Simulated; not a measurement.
# Ni4Pt2, PBE with spin-orbit coupling: a self-consistent calculation at fixed positions

Program: an electronic-structure code (development build), plane waves with its own PAW datasets. The cell is a known structure type with other elements put in, at an estimated volume. It was generated, and needn't be a real material.

## Input

Lengths are in Å, energies in eV and positions fractional. Keys for the starting density, mixing and convergence are left out.

```yaml
crystal:
  lattice:
    - [2.63376496, 2.63376496, 5.26752992]
    - [5.26752992, 2.63376496, 2.63376496]
    - [2.63376496, 5.26752992, 2.63376496]
  atoms:
    - { symbol: Ni, position: [0.125, 0.125, 0.125], spin: 2, spin_axis: [0.40825, 0.40825, 0.8165] }
    - { symbol: Ni, position: [0.625, 0.625, 0.625], spin: 2, spin_axis: [0.40825, 0.40825, 0.8165] }
    - { symbol: Ni, position: [0.375, 0.375, 0.375], spin: 2, spin_axis: [0.40825, 0.40825, 0.8165] }
    - { symbol: Ni, position: [0.875, 0.875, 0.875], spin: 2, spin_axis: [0.40825, 0.40825, 0.8165] }
    - { symbol: Pt, position: [0.0, 0.0, 0.0] }
    - { symbol: Pt, position: [0.5, 0.5, 0.5] }
kpoints:
  mp_grid: { grid: [6, 6, 6], shift: [0.0, 0.0, 0.0] }
magnetization:
  noncollinear: true
  spin_orbit: true
scf:
  occupations: { method: cold, width: 0.2715 }
hamiltonian:
  pseudopotentials: { kind: paw_fr }
  xc: pbe
basis:
  ecutwfc: 420
```

## Result

- Free energy: -48469.6967 eV per cell, -8078.2828 eV per atom (its zero depends on the PAW datasets)
- Energy extrapolated to zero smearing: -48469.7147 eV per cell
- Valence electrons: 108
- k-points at the start of the run: 68
- Spin: spinor wavefunctions
- Total spin moment of the cell: about (1.0, 1.0, 1.6) μB

Electrons near each atom are the smooth valence density's integral over a sphere (radii in Å: Ni 1.38, Pt 1.40). The spheres may overlap, only waves up to 11 Å⁻¹ are summed, and the values aren't ionic charges. The spin moments are the program's own, under a smooth weight round each atom that overlaps its neighbours', so an atom can show some of a neighbour's spin and they needn't add up to the total.

| Atom | Electrons | Spin moment (x, y, z), μB |
|---|---|---|
| Ni 1 | 18.64 | 0.20, 0.20, 0.31 |
| Ni 2 | 18.64 | 0.20, 0.20, 0.31 |
| Ni 3 | 18.64 | 0.20, 0.20, 0.31 |
| Ni 4 | 18.64 | 0.20, 0.20, 0.31 |
| Pt 5 | 17.75 | 0.11, 0.11, 0.17 |
| Pt 6 | 17.75 | 0.11, 0.11, 0.17 |

Long-wave Fourier components of the smooth valence density, as its integral over the cell times exp(-iG·r), in electrons:

| h k l | d, Å | Re | Im |
|---|---|---|---|
| 2 2 2 | 3.041 | 21.9 | 0.00 |
| 1 0 1 | 3.041 | 21.9 | 0.00 |
| 1 1 0 | 3.041 | 21.9 | 0.00 |
| 0 1 1 | 3.041 | 21.9 | 0.00 |
| 1 1 2 | 2.634 | -31.8 | 0.00 |
| 1 2 1 | 2.634 | -31.8 | 0.00 |
| 2 1 1 | 2.634 | -31.8 | 0.00 |
| 3 3 2 | 1.862 | 50.4 | 0.00 |
| 3 2 3 | 1.862 | 50.4 | 0.00 |
| 0 1 -1 | 1.862 | 50.4 | 0.00 |
| 1 0 -1 | 1.862 | 50.4 | 0.00 |
| 1 -1 0 | 1.862 | 50.4 | 0.00 |
| 2 3 3 | 1.862 | 50.4 | 0.00 |
| 3 1 2 | 1.588 | 7.63 | 0.00 |

This state isn't known to be the ground state.
